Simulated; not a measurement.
# Sb15, r2SCAN: a self-consistent calculation at fixed positions

Program: an electronic-structure code (development build), plane waves with its own PAW datasets. The cell is a slab in vacuum. It was generated, and needn't be a real material.

## Input

Lengths are in Å, energies in eV and positions fractional. Keys for the starting density, mixing and convergence are left out.

```yaml
crystal:
  lattice:
    - [3.331223, 0.0, 0.0]
    - [-0.899396, 3.161863, 0.0]
    - [0.0, 0.0, 51.272573]
  atoms:
    - { symbol: Sb, position: [0.754858, 0.765113, 0.02807] }
    - { symbol: Sb, position: [0.310953, 0.263179, 0.08195] }
    - { symbol: Sb, position: [0.837411, 0.808258, 0.138453] }
    - { symbol: Sb, position: [0.380121, 0.305519, 0.193524] }
    - { symbol: Sb, position: [0.934104, 0.830893, 0.248178] }
    - { symbol: Sb, position: [0.456993, 0.374342, 0.303724] }
    - { symbol: Sb, position: [0.021254, 0.866404, 0.360112] }
    - { symbol: Sb, position: [0.531247, 0.391493, 0.41463] }
    - { symbol: Sb, position: [0.073067, 0.912414, 0.47244] }
    - { symbol: Sb, position: [0.610683, 0.434573, 0.525781] }
    - { symbol: Sb, position: [0.16325, 0.943795, 0.580398] }
    - { symbol: Sb, position: [0.694519, 0.468568, 0.636354] }
    - { symbol: Sb, position: [0.21646, 0.991951, 0.692306] }
    - { symbol: Sb, position: [0.772004, 0.531368, 0.747068] }
    - { symbol: Sb, position: [0.269359, 0.99766, 0.801216] }
kpoints:
  mp_grid: { grid: [6, 6, 1], shift: [0.5, 0.0, 0.0] }
magnetization:
  spin_polarized: false
scf:
  occupations: { method: gaussian, width: 0.2115 }
  lower_state_search: "off"
hamiltonian:
  pseudopotentials: { kind: paw }
  xc: r2scan
basis:
  ecutwfc: 500
```

## Result

- Free energy: -97480.4402 eV per cell, -6498.6960 eV per atom (its zero depends on the PAW datasets)
- Energy extrapolated to zero smearing: -97480.3393 eV per cell
- Valence electrons: 225
- k-points at the start of the run: 18
- Spin: not polarised

Electrons near each atom are the smooth valence density's integral over a sphere (radii in Å: Sb 1.40). The spheres may overlap, only waves up to 11 Å⁻¹ are summed, and the values aren't ionic charges.

| Atom | Electrons |
|---|---|
| Sb 1 | 12.86 |
| Sb 2 | 12.86 |
| Sb 3 | 12.88 |
| Sb 4 | 12.88 |
| Sb 5 | 12.88 |
| Sb 6 | 12.87 |
| Sb 7 | 12.87 |
| Sb 8 | 12.87 |
| Sb 9 | 12.88 |
| Sb 10 | 12.89 |
| Sb 11 | 12.88 |
| Sb 12 | 12.87 |
| Sb 13 | 12.88 |
| Sb 14 | 12.87 |
| Sb 15 | 12.86 |

Long-wave Fourier components of the smooth valence density, as its integral over the cell times exp(-iG·r), in electrons:

| h k l | d, Å | Re | Im |
|---|---|---|---|
| 0 0 1 | 51.273 | -37.8 | -22.2 |
| 0 0 2 | 25.636 | -18.3 | -34.1 |
| 0 0 3 | 17.091 | 0.48 | -29.4 |
| 0 0 4 | 12.818 | 11.7 | -16.5 |
| 0 0 5 | 10.255 | 7.37 | -2.82 |
| 0 0 6 | 8.545 | -1.35 | -2.11 |
| 0 0 7 | 7.325 | -8.55 | -4.59 |
| 0 0 8 | 6.409 | -4.03 | -12.3 |
| 0 0 9 | 5.697 | -1.07 | -12.5 |
| 0 0 10 | 5.127 | 6.67 | -6.17 |
| 0 0 11 | 4.661 | 1.81 | -2.21 |
| 0 0 12 | 4.273 | -2.50 | 2.66 |
| 0 0 13 | 3.944 | -6.27 | -7.02 |
| 0 0 14 | 3.662 | -1.74 | -11.5 |

This state isn't known to be the ground state.
